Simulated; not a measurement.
# Ag6S8P2, r2SCAN: a self-consistent calculation at fixed positions

Program: an electronic-structure code (development build), plane waves with its own PAW datasets. The cell is strained, with displaced atoms. It was generated, and needn't be a real material.

## Input

Lengths are in Å, energies in eV and positions fractional. Keys for the starting density, mixing and convergence are left out.

```yaml
crystal:
  lattice:
    - [7.869652, 0.021835, -0.034118]
    - [0.019589, 7.041193, 0.011974]
    - [-0.029023, 0.011353, 6.676374]
  atoms:
    - { symbol: Ag, position: [0.494746, 0.66056, 0.357761] }
    - { symbol: Ag, position: [0.981652, 0.333807, 0.850009] }
    - { symbol: Ag, position: [0.755265, 0.218467, 0.39931] }
    - { symbol: Ag, position: [0.720802, 0.795403, 0.913366] }
    - { symbol: Ag, position: [0.238668, 0.191504, 0.437381] }
    - { symbol: Ag, position: [0.290052, 0.798014, 0.948982] }
    - { symbol: S, position: [0.79676, 0.831352, 0.287194] }
    - { symbol: S, position: [0.721384, 0.148739, 0.814791] }
    - { symbol: S, position: [0.198716, 0.837568, 0.283694] }
    - { symbol: S, position: [0.281972, 0.184616, 0.823604] }
    - { symbol: S, position: [0.986868, 0.694049, 0.721817] }
    - { symbol: S, position: [0.511127, 0.293623, 0.19094] }
    - { symbol: S, position: [0.98257, 0.423292, 0.253346] }
    - { symbol: S, position: [0.52625, 0.608696, 0.762962] }
    - { symbol: P, position: [0.98029, 0.687698, 0.399591] }
    - { symbol: P, position: [0.497182, 0.279434, 0.90071] }
kpoints:
  mp_grid: { grid: [3, 3, 3], shift: [0.5, 0.0, 0.5] }
magnetization:
  spin_polarized: false
scf:
  occupations: { method: fermi_dirac, width: 0.0644 }
  lower_state_search: "off"
hamiltonian:
  pseudopotentials: { kind: paw }
  xc: r2scan
basis:
  ecutwfc: 500
```

## Result

- Free energy: -54390.2274 eV per cell, -3399.3892 eV per atom (its zero depends on the PAW datasets)
- Energy extrapolated to zero smearing: -54390.2274 eV per cell
- Valence electrons: 172
- k-points at the start of the run: 14
- Spin: not polarised

Electrons near each atom are the smooth valence density's integral over a sphere (radii in Å: Ag 1.40, S 1.32, P 1.39). The spheres may overlap, only waves up to 11 Å⁻¹ are summed, and the values aren't ionic charges.

| Atom | Electrons |
|---|---|
| Ag 1 | 17.87 |
| Ag 2 | 17.97 |
| Ag 3 | 17.99 |
| Ag 4 | 18.18 |
| Ag 5 | 17.87 |
| Ag 6 | 17.99 |
| S 7 | 5.64 |
| S 8 | 5.48 |
| S 9 | 5.43 |
| S 10 | 5.64 |
| S 11 | 5.36 |
| S 12 | 5.63 |
| S 13 | 5.41 |
| S 14 | 5.34 |
| P 15 | 5.42 |
| P 16 | 5.59 |

Long-wave Fourier components of the smooth valence density, as the integral over the cell of the density times exp(-iG·r), in electrons:

| h k l | d, Å | Re | Im |
|---|---|---|---|
| 1 0 0 | 7.869 | -4.73 | 4.52 |
| 0 1 0 | 7.041 | -2.05 | 0.35 |
| 0 0 1 | 6.676 | 3.91 | -2.43 |
| 1 1 0 | 5.262 | -0.65 | -26.4 |
| 1 -1 0 | 5.233 | -3.18 | 18.1 |
| 1 0 -1 | 5.113 | 4.19 | -12.2 |
| 1 0 1 | 5.069 | 0.16 | 15.1 |
| 0 1 1 | 4.853 | 0.91 | 25.6 |
| 0 1 -1 | 4.836 | 3.22 | 25.7 |
| 1 1 -1 | 4.139 | -9.81 | 15.4 |
| 1 -1 -1 | 4.135 | -8.22 | 8.30 |
| 1 1 1 | 4.126 | -4.53 | -18.3 |
| 1 -1 1 | 4.102 | -17.4 | 1.16 |
| 2 0 0 | 3.935 | -20.7 | 5.48 |

This state isn't known to be the ground state.
